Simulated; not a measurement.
# NSc, r2SCAN: a self-consistent calculation at fixed positions

Program: an electronic-structure code (development build), plane waves with its own PAW datasets. The cell is a slab in vacuum. It was generated, and needn't be a real material.

## Input

Lengths are in Å, energies in eV and positions fractional. Keys for the starting density, mixing and convergence are left out.

```yaml
crystal:
  lattice:
    - [3.009993, 0.0, 0.0]
    - [1.512198, -2.598211, 0.0]
    - [0.0, 0.0, 14.616411]
  atoms:
    - { symbol: "N", position: [0.995941, 0.003345, 0.152124] }
    - { symbol: Sc, position: [0.340978, 0.327193, 0.051507] }
kpoints:
  mp_grid: { grid: [7, 7, 1], shift: [0.0, 0.5, 0.0] }
magnetization:
  spin_polarized: false
scf:
  occupations: { method: fermi_dirac }
  lower_state_search: "off"
hamiltonian:
  pseudopotentials: { kind: paw }
  xc: r2scan
basis:
  ecutwfc: 500
```

## Result

- Free energy: -2523.0877 eV per cell, -1261.5439 eV per atom (its zero depends on the PAW datasets)
- Energy extrapolated to zero smearing: -2523.0545 eV per cell
- Valence electrons: 16
- k-points at the start of the run: 25
- Spin: not polarised

Electrons near each atom are the smooth valence density's integral over a sphere (radii in Å: N 1.02, Sc 1.40). The spheres may overlap, only waves up to 11 Å⁻¹ are summed, and the values aren't ionic charges.

| Atom | Electrons |
|---|---|
| N 1 | 4.45 |
| Sc 2 | 9.73 |

Long-wave Fourier components of the smooth valence density, as its integral over the cell times exp(-iG·r), in electrons:

| h k l | d, Å | Re | Im |
|---|---|---|---|
| 0 0 1 | 14.616 | 12.9 | -7.49 |
| 0 0 2 | 7.308 | 6.05 | -10.3 |
| 0 0 3 | 4.872 | 0.54 | -8.26 |
| 0 0 4 | 3.654 | -1.09 | -4.73 |
| 0 0 5 | 2.923 | -0.25 | -3.04 |
| 1 1 0 | 2.608 | 0.21 | 4.85 |
| 1 0 0 | 2.602 | -0.06 | -4.59 |
| 0 1 0 | 2.598 | 0.35 | -4.96 |
| 1 1 1 | 2.567 | 0.68 | 3.07 |
| 1 1 -1 | 2.567 | -2.38 | 5.99 |
| 1 0 1 | 2.561 | -2.50 | -5.68 |
| 1 0 -1 | 2.561 | 0.31 | -2.95 |
| 0 1 1 | 2.558 | -2.30 | -6.12 |
| 0 1 -1 | 2.558 | 0.88 | -3.12 |

This state isn't known to be the ground state.
